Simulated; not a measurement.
# NbIr3, a composed functional: a self-consistent calculation at fixed positions

Program: an electronic-structure code (development build), plane waves with its own PAW datasets. The cell matches entry 1538111 of the Crystallography Open Database, at 1.035 times its volume per atom.

## Input

Lengths are in Å, energies in eV and positions fractional. Keys for the starting density, mixing and convergence are left out.

```yaml
crystal:
  lattice:
    - [3.93513038, 0.0, 0.0]
    - [0.0, 3.93513038, 0.0]
    - [0.0, 0.0, 3.93513038]
  atoms:
    - { symbol: Nb, position: [0.0, 0.0, 0.0], spin: 1.0 }
    - { symbol: Ir, position: [0.0, 0.5, 0.5], spin: -1.0 }
    - { symbol: Ir, position: [0.5, 0.0, 0.5], spin: 1.0 }
    - { symbol: Ir, position: [0.5, 0.5, 0.0], spin: -1.0 }
kpoints:
  mp_grid: { grid: [3, 3, 3], shift: [0, 0, 0] }
magnetization:
  spin_polarized: true
scf:
  occupations: { method: fermi_dirac }
hamiltonian:
  pseudopotentials: { kind: paw }
  xc:
    exchange: pbe
    correlation: pbe
    exx: { coeff: 0.261, omega: 0.116 }
basis:
  ecutwfc: 420
```

## Result

The hybrid ran on the mesh above. Its free energy and density were then corrected to a 5×5×5 mesh, by adding the change that a PBE run showed between the two meshes.

- Free energy: -40368.4379 eV per cell, -10092.1095 eV per atom (its zero depends on the PAW datasets)
- Valence electrons: 64
- k-points at the start of the run: 6
- Spin: collinear
- Total spin moment of the cell: about -0.3 μB

Electrons near each atom are the smooth valence density's integral over a sphere (radii in Å: Nb 1.40, Ir 1.40). The spheres may overlap, only waves up to 11 Å⁻¹ are summed, and the values aren't ionic charges. The spin moments are the program's own, from other spheres that don't overlap.

| Atom | Electrons | Spin moment, μB |
|---|---|---|
| Nb 1 | 11.37 | 0.04 |
| Ir 2 | 16.16 | -0.12 |
| Ir 3 | 16.16 | -0.12 |
| Ir 4 | 16.16 | -0.12 |

Long-wave Fourier components of the smooth valence density, as its integral over the cell times exp(-iG·r), in electrons:

| h k l | d, Å | Re | Im |
|---|---|---|---|
| 0 0 1 | 3.935 | -3.72 | 0.00 |
| 0 1 0 | 3.935 | -3.72 | 0.00 |
| 1 0 0 | 3.935 | -3.72 | 0.00 |
| 0 1 1 | 2.783 | -3.08 | 0.00 |
| 0 1 -1 | 2.783 | -3.08 | 0.00 |
| 1 0 1 | 2.783 | -3.08 | 0.00 |
| 1 0 -1 | 2.783 | -3.08 | 0.00 |
| 1 1 0 | 2.783 | -3.08 | 0.00 |
| 1 -1 0 | 2.783 | -3.08 | 0.00 |
| 1 1 1 | 2.272 | 25.5 | 0.00 |
| 1 1 -1 | 2.272 | 25.5 | 0.00 |
| 1 -1 1 | 2.272 | 25.5 | 0.00 |
| 1 -1 -1 | 2.272 | 25.5 | 0.00 |
| 0 0 2 | 1.968 | 19.9 | 0.00 |

This state isn't known to be the ground state.
